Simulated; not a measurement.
# SO4Co, a composed functional: a self-consistent calculation at fixed positions

Program: an electronic-structure code (development build), plane waves with its own PAW datasets. The cell is a known structure type with other elements put in, at an estimated volume. It was generated, and needn't be a real material.

## Input

Lengths are in Å, energies in eV and positions fractional. Keys for the starting density, mixing and convergence are left out.

```yaml
crystal:
  lattice:
    - [0.0, 3.533636, 3.533636]
    - [3.533636, 0.0, 3.533636]
    - [3.533636, 3.533636, 0.0]
  atoms:
    - { symbol: S, position: [0.0, 0.0, 0.0] }
    - { symbol: O, position: [0.88, 0.88, 0.88] }
    - { symbol: O, position: [0.88, 0.88, 0.36] }
    - { symbol: O, position: [0.36, 0.88, 0.88] }
    - { symbol: O, position: [0.88, 0.36, 0.88] }
    - { symbol: Co, position: [0.75, 0.75, 0.75], spin: 3.0 }
kpoints:
  mp_grid: { grid: [5, 5, 5], shift: [0.0, 0.0, 0.0] }
magnetization:
  spin_polarized: true
scf:
  occupations: { method: fermi_dirac }
hamiltonian:
  pseudopotentials: { kind: paw }
  xc:
    exchange: { pbe: { weight: 1.0, kappa: 1.077, mu: 0.2624 } }
    correlation: lda
basis:
  ecutwfc: 420
```

## Result

- Free energy: -8412.2253 eV per cell, -1402.0376 eV per atom (its zero depends on the PAW datasets)
- Energy extrapolated to zero smearing: -8412.2124 eV per cell
- Valence electrons: 47
- k-points at the start of the run: 10
- Spin: collinear
- Total spin moment of the cell: about 3.0 μB

Electrons near each atom are the smooth valence density's integral over a sphere (radii in Å: S 1.32, O 0.95, Co 1.39). The spheres may overlap, only waves up to 11 Å⁻¹ are summed, and the values aren't ionic charges. The spin moments are the program's own, from other spheres that don't overlap.

| Atom | Electrons | Spin moment, μB |
|---|---|---|
| S 1 | 10.37 | 0.06 |
| O 2 | 6.24 | 0.09 |
| O 3 | 6.24 | 0.09 |
| O 4 | 6.24 | 0.09 |
| O 5 | 6.24 | 0.09 |
| Co 6 | 20.82 | 1.97 |

Long-wave Fourier components of the smooth valence density, as the integral over the cell of the density times exp(-iG·r), in electrons:

| h k l | d, Å | Re | Im |
|---|---|---|---|
| 0 1 0 | 4.080 | 11.4 | 20.7 |
| 1 0 0 | 4.080 | 11.4 | 20.7 |
| 0 0 1 | 4.080 | 11.4 | 20.7 |
| 1 1 1 | 4.080 | 11.4 | -20.7 |
| 1 1 0 | 3.534 | -9.28 | 0.00 |
| 0 1 1 | 3.534 | -9.28 | 0.00 |
| 1 0 1 | 3.534 | -9.28 | 0.00 |
| 1 -1 0 | 2.499 | 12.9 | 0.00 |
| 0 1 -1 | 2.499 | 12.9 | 0.00 |
| 1 0 -1 | 2.499 | 12.9 | 0.00 |
| 1 2 1 | 2.499 | 12.9 | 0.00 |
| 2 1 1 | 2.499 | 12.9 | 0.00 |
| 1 1 2 | 2.499 | 12.9 | 0.00 |
| 0 2 1 | 2.131 | -3.58 | -5.28 |

This state isn't known to be the ground state.
